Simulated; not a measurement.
# Ni2Se2, PBE with spin-orbit coupling: a self-consistent calculation at fixed positions

Program: an electronic-structure code (development build), plane waves with its own PAW datasets. The cell is a known structure type with other elements put in, at an estimated volume. It was generated, and needn't be a real material.

## Input

Lengths are in Å, energies in eV and positions fractional. Keys for the starting density, mixing and convergence are left out.

```yaml
crystal:
  lattice:
    - [0.0, 5.263656, 5.263656]
    - [2.631828, 0.0, 2.631828]
    - [2.631828, 2.631828, 0.0]
  atoms:
    - { symbol: Ni, position: [0.0, 0.0, 0.0], spin: 1.28, spin_axis: [0.0, 0.0, 1.0] }
    - { symbol: Se, position: [0.125, 0.25, 0.25] }
    - { symbol: Ni, position: [0.5, 0.0, 0.0], spin: 1.28, spin_axis: [0.86603, 0.0, -0.5] }
    - { symbol: Se, position: [0.625, 0.25, 0.25] }
kpoints:
  mp_grid: { grid: [3, 6, 6], shift: [0.5, 0.0, 0.0] }
magnetization:
  noncollinear: true
  spin_orbit: true
scf:
  occupations: { method: cold, width: 0.1283 }
hamiltonian:
  pseudopotentials: { kind: paw_fr }
  xc: pbe
basis:
  ecutwfc: 420
```

## Result

The moments were held by a constraint that the input above leaves out: spin_locking {"lock_directions": true}.

- Free energy: -22619.3199 eV per cell, -5654.8300 eV per atom (its zero depends on the PAW datasets)
- Energy extrapolated to zero smearing: -22619.3209 eV per cell
- Valence electrons: 68
- k-points at the start of the run: 108
- Spin: spinor wavefunctions, with every site's spin moment under 0.01 μB

Electrons near each atom are the smooth valence density's integral over a sphere (radii in Å: Ni 1.38, Se 1.40). The spheres may overlap, only waves up to 11 Å⁻¹ are summed, and the values aren't ionic charges.

| Atom | Electrons |
|---|---|
| Ni 1 | 17.98 |
| Se 2 | 15.33 |
| Ni 3 | 17.98 |
| Se 4 | 15.33 |

Long-wave Fourier components of the smooth valence density, as the integral over the cell of the density times exp(-iG·r), in electrons:

| h k l | d, Å | Re | Im |
|---|---|---|---|
| 0 0 1 | 3.039 | 27.3 | -21.8 |
| 0 1 0 | 3.039 | 27.3 | -21.8 |
| 2 0 0 | 3.039 | 27.3 | -21.8 |
| 2 1 1 | 3.039 | 27.3 | 21.8 |
| 0 1 1 | 2.632 | 5.56 | 0.00 |
| 2 0 1 | 2.632 | 5.56 | 0.00 |
| 2 1 0 | 2.632 | 5.56 | 0.00 |
| 0 1 -1 | 1.861 | 34.1 | 0.00 |
| 2 0 -1 | 1.861 | 34.1 | 0.00 |
| 2 1 2 | 1.861 | 34.1 | 0.00 |
| 2 2 1 | 1.861 | 34.1 | 0.00 |
| 2 -1 0 | 1.861 | 34.1 | 0.00 |
| 4 1 1 | 1.861 | 34.1 | 0.00 |
| 2 1 -1 | 1.587 | 16.7 | -12.0 |
